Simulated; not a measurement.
# Pd4Eu4, PBE: a self-consistent calculation at fixed positions

Program: an electronic-structure code (development build), plane waves with its own PAW datasets. The cell is a known structure type with other elements put in, at an estimated volume. It was generated, and needn't be a real material.

## Input

Lengths are in Å, energies in eV and positions fractional. Keys for the starting density, mixing and convergence are left out.

```yaml
crystal:
  lattice:
    - [7.49888285, 0.0, 0.0]
    - [0.0, 4.84933432, 0.0]
    - [0.0, 0.0, 6.03555615]
  atoms:
    - { symbol: Pd, position: [0.0447, 0.25, 0.651] }
    - { symbol: Pd, position: [0.4553, 0.75, 0.151] }
    - { symbol: Pd, position: [0.5447, 0.25, 0.849] }
    - { symbol: Pd, position: [0.9553, 0.75, 0.349] }
    - { symbol: Eu, position: [0.1795, 0.25, 0.1413] }
    - { symbol: Eu, position: [0.3205, 0.75, 0.6413] }
    - { symbol: Eu, position: [0.6795, 0.25, 0.3587] }
    - { symbol: Eu, position: [0.8205, 0.75, 0.8587] }
kpoints:
  mp_grid: { grid: [3, 4, 3], shift: [0.5, 0.0, 0.5] }
magnetization:
  spin_polarized: true
scf:
  occupations: { method: fermi_dirac }
hamiltonian:
  pseudopotentials: { kind: paw }
  xc: pbe
basis:
  ecutwfc: 420
```

## Result

- Free energy: -62962.8026 eV per cell, -7870.3503 eV per atom (its zero depends on the PAW datasets)
- Energy extrapolated to zero smearing: -62962.5833 eV per cell
- Valence electrons: 140
- k-points at the start of the run: 12
- Spin: collinear
- Total spin moment of the cell: about 27.6 μB

Electrons near each atom are the smooth valence density's integral over a sphere (radii in Å: Pd 1.40, Eu 1.40). The spheres may overlap, only waves up to 11 Å⁻¹ are summed, and the values aren't ionic charges. The spin moments are the program's own, from other spheres that don't overlap.

| Atom | Electrons | Spin moment, μB |
|---|---|---|
| Pd 1 | 17.18 | -0.05 |
| Pd 2 | 17.18 | -0.05 |
| Pd 3 | 17.18 | -0.05 |
| Pd 4 | 17.18 | -0.05 |
| Eu 5 | 14.73 | 6.71 |
| Eu 6 | 14.73 | 6.71 |
| Eu 7 | 14.73 | 6.71 |
| Eu 8 | 14.73 | 6.71 |

Long-wave Fourier components of the smooth valence density, as the integral over the cell of the density times exp(-iG·r), in electrons:

| h k l | d, Å | Re | Im |
|---|---|---|---|
| 1 0 1 | 4.702 | -19.6 | 0.00 |
| 1 0 -1 | 4.702 | -19.6 | 0.00 |
| 0 1 1 | 3.780 | 8.68 | 0.00 |
| 0 1 -1 | 3.780 | -8.68 | 0.00 |
| 2 0 0 | 3.749 | 16.9 | 0.00 |
| 1 1 1 | 3.376 | -16.1 | 0.00 |
| 1 1 -1 | 3.376 | -16.1 | 0.00 |
| 1 -1 1 | 3.376 | 16.1 | 0.00 |
| 1 -1 -1 | 3.376 | 16.1 | 0.00 |
| 2 0 1 | 3.185 | -3.34 | 0.00 |
| 2 0 -1 | 3.185 | 3.34 | 0.00 |
| 0 0 2 | 3.018 | -23.2 | 0.00 |
| 2 1 0 | 2.966 | -54.4 | 0.00 |
| 2 -1 0 | 2.966 | 54.4 | 0.00 |

This state isn't known to be the ground state.
